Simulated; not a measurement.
# Cu2O6V2, r2SCAN: a self-consistent calculation at fixed positions

Program: an electronic-structure code (development build), plane waves with its own PAW datasets. The cell is strained, with displaced atoms. It was generated, and needn't be a real material.

## Input

Lengths are in Å, energies in eV and positions fractional. Keys for the starting density, mixing and convergence are left out.

```yaml
crystal:
  lattice:
    - [2.48912, 4.511241, 0.098075]
    - [-2.428956, 4.476505, 0.110415]
    - [-0.031721, -2.882117, 4.470712]
  atoms:
    - { symbol: Cu, position: [0.150867, 0.13728, 0.402452] }
    - { symbol: Cu, position: [0.848174, 0.856167, 0.599453] }
    - { symbol: O, position: [0.437602, 0.71196, 0.234111] }
    - { symbol: O, position: [0.060795, 0.432037, 0.222361] }
    - { symbol: O, position: [0.749761, 0.044642, 0.269706] }
    - { symbol: O, position: [0.538187, 0.290241, 0.768425] }
    - { symbol: O, position: [0.985566, 0.533351, 0.802451] }
    - { symbol: O, position: [0.310695, 0.978606, 0.777854] }
    - { symbol: V, position: [0.36118, 0.340661, 0.012644] }
    - { symbol: V, position: [0.646401, 0.612888, 0.944882] }
kpoints:
  mp_grid: { grid: [4, 5, 4], shift: [0.0, 0.0, 0.0] }
magnetization:
  spin_polarized: false
scf:
  occupations: { method: methfessel_paxton, width: 0.0177 }
  lower_state_search: "off"
hamiltonian:
  pseudopotentials: { kind: paw }
  xc: r2scan
basis:
  ecutwfc: 500
```

## Result

- Free energy: -22508.9055 eV per cell, -2250.8906 eV per atom (its zero depends on the PAW datasets)
- Energy extrapolated to zero smearing: -22508.9055 eV per cell
- Valence electrons: 100
- k-points at the start of the run: 42
- Spin: not polarised

Electrons near each atom are the smooth valence density's integral over a sphere (radii in Å: Cu 1.40, O 0.95, V 1.40). The spheres may overlap, only waves up to 11 Å⁻¹ are summed, and the values aren't ionic charges.

| Atom | Electrons |
|---|---|
| Cu 1 | 18.99 |
| Cu 2 | 18.57 |
| O 3 | 5.75 |
| O 4 | 5.72 |
| O 5 | 5.64 |
| O 6 | 5.91 |
| O 7 | 5.84 |
| O 8 | 5.77 |
| V 9 | 14.42 |
| V 10 | 13.28 |

Long-wave Fourier components of the smooth valence density, as its integral over the cell times exp(-iG·r), in electrons:

| h k l | d, Å | Re | Im |
|---|---|---|---|
| 0 0 1 | 4.536 | -3.24 | 2.40 |
| 1 1 -1 | 4.204 | 14.7 | 2.64 |
| 1 0 0 | 4.156 | 4.88 | -1.46 |
| 0 1 0 | 4.123 | 5.75 | -3.19 |
| 1 1 0 | 3.833 | -16.2 | 0.12 |
| 1 0 -1 | 3.628 | -11.2 | 1.47 |
| 0 1 -1 | 3.583 | -17.7 | 0.09 |
| 0 1 1 | 2.702 | -36.5 | -3.63 |
| 1 0 1 | 2.701 | -33.3 | -4.20 |
| 1 1 -2 | 2.651 | -31.5 | 0.88 |
| 2 1 -1 | 2.573 | 32.2 | -0.51 |
| 1 2 -1 | 2.541 | 25.9 | 4.03 |
| 1 -1 0 | 2.459 | 30.1 | -0.89 |
| 1 1 1 | 2.379 | -10.0 | -3.19 |

This state isn't known to be the ground state.
